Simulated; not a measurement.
# Hg4S4Cl4Cu4Se, r2SCAN: a self-consistent calculation at fixed positions

Program: an electronic-structure code (development build), plane waves with its own PAW datasets. The cell is a crystal's, with a point defect. It was generated, and needn't be a real material.

## Input

Lengths are in Å, energies in eV and positions fractional. Keys for the starting density, mixing and convergence are left out.

```yaml
crystal:
  lattice:
    - [10.227479, 0.049015, -0.073727]
    - [0.043901, 9.174962, 0.032506]
    - [-0.0306, 0.015063, 4.183542]
  atoms:
    - { symbol: Hg, position: [0.24368, 0.728664, 0.482147] }
    - { symbol: Hg, position: [0.749876, 0.275101, 0.478637] }
    - { symbol: S, position: [0.00382, 0.717976, 0.506304] }
    - { symbol: S, position: [0.99212, 0.265684, 0.48544] }
    - { symbol: S, position: [0.511887, 0.27031, 0.505403] }
    - { symbol: S, position: [0.483777, 0.726202, 0.502782] }
    - { symbol: Hg, position: [0.497263, 0.499223, 0.491326] }
    - { symbol: Hg, position: [0.000884, 0.500889, 0.481216] }
    - { symbol: Cl, position: [0.236163, 0.052848, 0.007454] }
    - { symbol: Cl, position: [0.75583, 0.947166, 0.978719] }
    - { symbol: Cl, position: [0.260305, 0.464506, 0.008514] }
    - { symbol: Cl, position: [0.759217, 0.533236, 0.978067] }
    - { symbol: Cu, position: [0.078876, 0.296281, 0.023787] }
    - { symbol: Cu, position: [0.922678, 0.70015, 0.031134] }
    - { symbol: Cu, position: [0.571379, 0.694012, 0.023533] }
    - { symbol: Cu, position: [0.412558, 0.283674, 0.968535] }
    - { symbol: Se, position: [0.081535, 0.036911, 0.575251] }
kpoints:
  mp_grid: { grid: [2, 2, 4], shift: [0.0, 0.5, 0.0] }
magnetization:
  spin_polarized: false
scf:
  occupations: { method: fermi_dirac }
  lower_state_search: "off"
hamiltonian:
  pseudopotentials: { kind: paw }
  xc: r2scan
total_charge: -2
basis:
  ecutwfc: 500
```

## Result

- Free energy: -95252.8405 eV per cell, -5603.1083 eV per atom (its zero depends on the PAW datasets)
- Energy extrapolated to zero smearing: -95252.7331 eV per cell
- Valence electrons: 226
- k-points at the start of the run: 8
- Spin: not polarised

Electrons near each atom are the smooth valence density's integral over a sphere (radii in Å: Hg 1.40, S 1.32, Cl 1.28, Cu 1.40, Se 1.40). The spheres may overlap, only waves up to 11 Å⁻¹ are summed, and the values aren't ionic charges.

| Atom | Electrons |
|---|---|
| Hg 1 | 18.70 |
| Hg 2 | 18.69 |
| S 3 | 6.14 |
| S 4 | 5.90 |
| S 5 | 5.84 |
| S 6 | 5.86 |
| Hg 7 | 19.27 |
| Hg 8 | 19.37 |
| Cl 9 | 6.24 |
| Cl 10 | 6.17 |
| Cl 11 | 6.33 |
| Cl 12 | 6.33 |
| Cu 13 | 18.61 |
| Cu 14 | 18.72 |
| Cu 15 | 18.55 |
| Cu 16 | 18.61 |
| Se 17 | 15.08 |

Long-wave Fourier components of the smooth valence density, as its integral over the cell times exp(-iG·r), in electrons:

| h k l | d, Å | Re | Im |
|---|---|---|---|
| 1 0 0 | 10.226 | 15.2 | -9.63 |
| 0 1 0 | 9.175 | -52.7 | -4.40 |
| 1 1 0 | 6.862 | 8.53 | -9.97 |
| 1 -1 0 | 6.796 | 16.3 | -5.54 |
| 2 0 0 | 5.113 | 40.3 | -9.73 |
| 0 2 0 | 4.587 | -40.5 | -10.6 |
| 2 1 0 | 4.485 | -35.5 | -11.0 |
| 2 -1 0 | 4.448 | -30.9 | -12.7 |
| 1 2 0 | 4.201 | 13.1 | -6.19 |
| 0 0 1 | 4.183 | -4.38 | -4.57 |
| 1 -2 0 | 4.170 | 7.51 | 0.39 |
| 1 0 -1 | 3.892 | -13.9 | 6.15 |
| 1 0 1 | 3.852 | -5.14 | 2.52 |
| 0 1 1 | 3.817 | 12.6 | 12.0 |

This state isn't known to be the ground state.
